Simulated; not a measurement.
# SmAl2Si2, PBE +U: a self-consistent calculation at fixed positions

Program: an electronic-structure code (development build), plane waves with its own PAW datasets. The cell is strained, with displaced atoms. It was generated, and needn't be a real material.

## Input

Lengths are in Å, energies in eV and positions fractional. Keys for the starting density, mixing and convergence are left out.

```yaml
crystal:
  lattice:
    - [4.236328, 0.114862, 0.054164]
    - [-2.018691, 3.600437, -0.00877]
    - [0.08666, 0.033831, 6.64547]
  atoms:
    - { symbol: Sm, position: [0.030512, 0.096044, 0.99993], spin: 5.0 }
    - { symbol: Al, position: [0.330508, 0.723495, 0.662483], spin: 0.0 }
    - { symbol: Al, position: [0.701746, 0.347159, 0.339789], spin: 0.0 }
    - { symbol: Si, position: [0.316781, 0.631717, 0.258973], spin: 0.0 }
    - { symbol: Si, position: [0.705192, 0.36935, 0.701528], spin: 0.0 }
kpoints:
  mp_grid: { grid: [5, 5, 3], shift: [0.5, 0.5, 0.0] }
magnetization:
  spin_polarized: true
scf:
  occupations: { method: fermi_dirac, width: 0.0145 }
hamiltonian:
  pseudopotentials: { kind: paw }
  xc: pbe
  hubbard:
    projectors: all-electron-ortho-atomic
    sites: [{ species: Sm, l: f, u_eff: 6.75 }]
basis:
  ecutwfc: 420
```

## Result

- Free energy: -10591.0182 eV per cell, -2118.2036 eV per atom (its zero depends on the PAW datasets)
- Energy extrapolated to zero smearing: -10591.0176 eV per cell
- Valence electrons: 30
- k-points at the start of the run: 38
- Spin: collinear
- Total spin moment of the cell: about 6.0 μB

Electrons near each atom are the smooth valence density's integral over a sphere (radii in Å: Sm 1.40, Al 1.40, Si 1.40). The spheres may overlap, only waves up to 11 Å⁻¹ are summed, and the values aren't ionic charges. The spin moments are the program's own, from other spheres that don't overlap.

| Atom | Electrons | Spin moment, μB |
|---|---|---|
| Sm 1 | 13.96 | 5.70 |
| Al 2 | 2.20 | 0.00 |
| Al 3 | 2.28 | 0.00 |
| Si 4 | 3.53 | -0.02 |
| Si 5 | 3.57 | -0.02 |

Eigenvalues of the Hubbard occupation matrices (spin up; spin down):

- Sm 1 4f: 0.00 0.96 0.97 0.98 0.98 0.98 0.99; 0.00 0.00 0.00 0.00 0.00 0.00 0.00

Long-wave Fourier components of the smooth valence density, as the integral over the cell of the density times exp(-iG·r), in electrons:

| h k l | d, Å | Re | Im |
|---|---|---|---|
| 0 0 1 | 6.644 | 10.4 | -0.12 |
| 1 0 0 | 3.750 | 8.33 | -1.85 |
| 0 1 0 | 3.654 | 5.43 | -5.80 |
| 1 -1 0 | 3.578 | 6.55 | 4.08 |
| 0 0 2 | 3.322 | 6.40 | -0.66 |
| 1 0 1 | 3.304 | 8.32 | -2.17 |
| 1 0 -1 | 3.228 | 11.2 | -2.28 |
| 0 1 1 | 3.214 | 9.23 | -4.82 |
| 0 1 -1 | 3.189 | 7.35 | -5.36 |
| 1 -1 1 | 3.173 | 10.8 | 3.87 |
| 1 -1 -1 | 3.128 | 7.58 | 4.23 |
| 1 0 2 | 2.521 | 7.74 | -1.19 |
| 0 1 2 | 2.469 | 6.53 | -3.94 |
| 1 -1 2 | 2.455 | 6.88 | 2.87 |

This state isn't known to be the ground state. An open f shell has many self-consistent states, and a run often ends in a higher one.
